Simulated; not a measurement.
# LiP2O6, PBE: a self-consistent calculation at fixed positions

Program: an electronic-structure code (development build), plane waves with its own PAW datasets. The cell is a known structure type with other elements put in, at an estimated volume. It was generated, and needn't be a real material.

## Input

Lengths are in Å, energies in eV and positions fractional. Keys for the starting density, mixing and convergence are left out.

```yaml
crystal:
  lattice:
    - [4.577833, 0.0, 0.0]
    - [-2.288916, 3.964521, 0.0]
    - [0.0, 0.0, 4.614915]
  atoms:
    - { symbol: Li, position: [0.0, 0.0, 0.0] }
    - { symbol: P, position: [0.3333, 0.6667, 0.5] }
    - { symbol: P, position: [0.6667, 0.3333, 0.5] }
    - { symbol: O, position: [0.6243, 0.0, 0.2913] }
    - { symbol: O, position: [0.0, 0.6243, 0.2913] }
    - { symbol: O, position: [0.3757, 0.3757, 0.2913] }
    - { symbol: O, position: [0.0, 0.3757, 0.7087] }
    - { symbol: O, position: [0.3757, 0.0, 0.7087] }
    - { symbol: O, position: [0.6243, 0.6243, 0.7087] }
kpoints:
  mp_grid: { grid: [5, 5, 4], shift: [0.0, 0.0, 0.0] }
magnetization:
  spin_polarized: false
scf:
  occupations: { method: fermi_dirac }
  lower_state_search: "off"
hamiltonian:
  pseudopotentials: { kind: paw }
  xc: pbe
basis:
  ecutwfc: 420
```

## Result

- Free energy: -5121.5549 eV per cell, -569.0617 eV per atom (its zero depends on the PAW datasets)
- Energy extrapolated to zero smearing: -5121.4578 eV per cell
- Valence electrons: 49
- k-points at the start of the run: 33
- Spin: not polarised

Electrons near each atom are the smooth valence density's integral over a sphere (radii in Å: Li 1.40, P 1.39, O 0.95). The spheres may overlap, only waves up to 11 Å⁻¹ are summed, and the values aren't ionic charges.

| Atom | Electrons |
|---|---|
| Li 1 | 2.89 |
| P 2 | 8.22 |
| P 3 | 8.22 |
| O 4 | 5.83 |
| O 5 | 5.83 |
| O 6 | 5.83 |
| O 7 | 5.83 |
| O 8 | 5.83 |
| O 9 | 5.83 |

Long-wave Fourier components of the smooth valence density, as its integral over the cell times exp(-iG·r), in electrons:

| h k l | d, Å | Re | Im |
|---|---|---|---|
| 0 0 1 | 4.615 | -11.7 | 0.00 |
| 0 1 0 | 3.965 | -4.52 | 0.00 |
| 1 0 0 | 3.965 | -4.52 | 0.00 |
| 1 -1 0 | 3.965 | -4.53 | 0.00 |
| 0 1 1 | 3.007 | 4.30 | 0.00 |
| 0 1 -1 | 3.007 | 4.30 | 0.00 |
| 1 0 1 | 3.007 | 4.30 | 0.00 |
| 1 0 -1 | 3.007 | 4.30 | 0.00 |
| 1 -1 1 | 3.007 | 4.30 | 0.00 |
| 1 -1 -1 | 3.007 | 4.30 | 0.00 |
| 0 0 2 | 2.308 | -15.5 | 0.00 |
| 1 1 0 | 2.289 | -7.15 | 0.00 |
| 1 -2 0 | 2.289 | -7.15 | 0.00 |
| 2 -1 0 | 2.289 | -7.15 | 0.00 |

This state isn't known to be the ground state.
